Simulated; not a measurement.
# FeLi2Ni2, a composed functional: a self-consistent calculation at fixed positions

Program: an electronic-structure code (development build), plane waves with its own PAW datasets. The cell is a known structure type with other elements put in, at an estimated volume. It was generated, and needn't be a real material.

## Input

Lengths are in Å, energies in eV and positions fractional. Keys for the starting density, mixing and convergence are left out.

```yaml
crystal:
  lattice:
    - [0.0, 3.01457, 0.0]
    - [3.789745, 0.0, 0.0]
    - [1.894872, 1.507285, -4.739208]
  atoms:
    - { symbol: Fe, position: [0.0, 0.0, 0.0], spin: 4.0 }
    - { symbol: Li, position: [0.265, 0.265, 0.47], spin: 0.0 }
    - { symbol: Li, position: [0.735, 0.735, 0.53], spin: 0.0 }
    - { symbol: Ni, position: [0.643, 0.143, 0.714], spin: 2.0 }
    - { symbol: Ni, position: [0.357, 0.857, 0.286], spin: 2.0 }
kpoints:
  mp_grid: { grid: [6, 5, 4], shift: [0, 0, 0] }
magnetization:
  spin_polarized: true
scf:
  occupations: { method: gaussian, width: 0.061 }
hamiltonian:
  pseudopotentials: { kind: paw }
  xc:
    exchange: pbe
    correlation: pbe
    exx: { coeff: 0.328, omega: 0.218 }
basis:
  ecutwfc: 420
```

## Result

- Free energy: -16554.9998 eV per cell, -3311.0000 eV per atom (its zero depends on the PAW datasets)
- Energy extrapolated to zero smearing: -16554.9990 eV per cell
- Valence electrons: 58
- k-points at the start of the run: 62
- Spin: collinear
- Total spin moment of the cell: about 4.3 μB

Electrons near each atom are the smooth valence density's integral over a sphere (radii in Å: Fe 1.40, Li 1.40, Ni 1.38). The spheres may overlap, only waves up to 11 Å⁻¹ are summed, and the values aren't ionic charges. The spin moments are the program's own, from other spheres that don't overlap.

| Atom | Electrons | Spin moment, μB |
|---|---|---|
| Fe 1 | 16.73 | 3.26 |
| Li 2 | 4.97 | -0.01 |
| Li 3 | 4.97 | -0.01 |
| Ni 4 | 18.58 | 0.55 |
| Ni 5 | 18.58 | 0.55 |

Long-wave Fourier components of the smooth valence density, as its integral over the cell times exp(-iG·r), in electrons:

| h k l | d, Å | Re | Im |
|---|---|---|---|
| 0 0 1 | 4.739 | 1.81 | 0.00 |
| 0 1 1 | 3.519 | 30.2 | 0.00 |
| 0 1 0 | 3.519 | 30.2 | 0.00 |
| 1 0 0 | 2.873 | -6.10 | 0.00 |
| 1 0 1 | 2.873 | -6.10 | 0.00 |
| 0 1 2 | 2.427 | -11.2 | 0.00 |
| 0 1 -1 | 2.427 | -11.2 | 0.00 |
| 0 0 2 | 2.370 | -9.02 | 0.00 |
| 1 1 1 | 2.359 | -11.0 | 0.00 |
| 1 -1 0 | 2.359 | -11.0 | 0.00 |
| 1 0 2 | 2.181 | 30.1 | 0.00 |
| 1 0 -1 | 2.181 | 30.1 | 0.00 |
| 1 1 0 | 2.112 | 10.8 | 0.00 |
| 1 1 2 | 2.112 | 10.8 | 0.00 |

This state isn't known to be the ground state.
